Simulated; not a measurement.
# CaAu2Ge2, a composed functional: a self-consistent calculation at fixed positions

Program: an electronic-structure code (development build), plane waves with its own PAW datasets. The cell is a known structure type with other elements put in, then strained and with its atoms displaced. It was generated, and needn't be a real material.

## Input

Lengths are in Å, energies in eV and positions fractional. Keys for the starting density, mixing and convergence are left out.

```yaml
crystal:
  lattice:
    - [0.078803, 4.342216, -0.002451]
    - [4.327074, 0.078803, -0.022692]
    - [2.230149, 2.213449, -5.414617]
  atoms:
    - { symbol: Ca, position: [0.991229, 0.000864, 0.028028] }
    - { symbol: Au, position: [0.74262, 0.281248, 0.472035] }
    - { symbol: Au, position: [0.276564, 0.727112, 0.484675] }
    - { symbol: Ge, position: [0.330749, 0.31715, 0.358497] }
    - { symbol: Ge, position: [0.70654, 0.676437, 0.665801] }
kpoints:
  mp_grid: { grid: [5, 5, 4], shift: [0.5, 0.5, 0.5] }
magnetization:
  spin_polarized: false
scf:
  occupations: { method: fermi_dirac }
  lower_state_search: "off"
hamiltonian:
  pseudopotentials: { kind: paw }
  xc: { exchange: rpbe, correlation: lyp }
basis:
  ecutwfc: 420
```

## Result

- Free energy: -36718.0119 eV per cell, -7343.6024 eV per atom (its zero depends on the PAW datasets)
- Energy extrapolated to zero smearing: -36717.9825 eV per cell
- Valence electrons: 76
- k-points at the start of the run: 50
- Spin: not polarised

Electrons near each atom are the smooth valence density's integral over a sphere (radii in Å: Ca 1.40, Au 1.40, Ge 1.40). The spheres may overlap, only waves up to 11 Å⁻¹ are summed, and the values aren't ionic charges.

| Atom | Electrons |
|---|---|
| Ca 1 | 8.38 |
| Au 2 | 18.51 |
| Au 3 | 18.52 |
| Ge 4 | 14.18 |
| Ge 5 | 13.49 |

Long-wave Fourier components of the smooth valence density, as its integral over the cell times exp(-iG·r), in electrons:

| h k l | d, Å | Re | Im |
|---|---|---|---|
| 0 0 1 | 5.402 | -38.0 | -4.73 |
| 0 1 1 | 4.029 | -0.78 | -0.24 |
| 1 0 1 | 4.028 | -1.01 | 1.80 |
| 1 0 0 | 4.026 | -4.69 | 1.59 |
| 0 1 0 | 4.001 | -7.61 | -0.09 |
| 1 1 1 | 3.121 | 0.88 | -5.37 |
| 1 -1 0 | 3.009 | 2.19 | -1.56 |
| 0 1 2 | 2.781 | 21.2 | -4.78 |
| 1 0 2 | 2.772 | 18.8 | -7.33 |
| 1 0 -1 | 2.770 | 24.5 | 0.24 |
| 0 1 -1 | 2.754 | 27.6 | 1.95 |
| 1 1 2 | 2.712 | 17.8 | 4.49 |
| 0 0 2 | 2.701 | 18.5 | 4.90 |
| 1 1 0 | 2.693 | 13.9 | -0.34 |

This state isn't known to be the ground state.
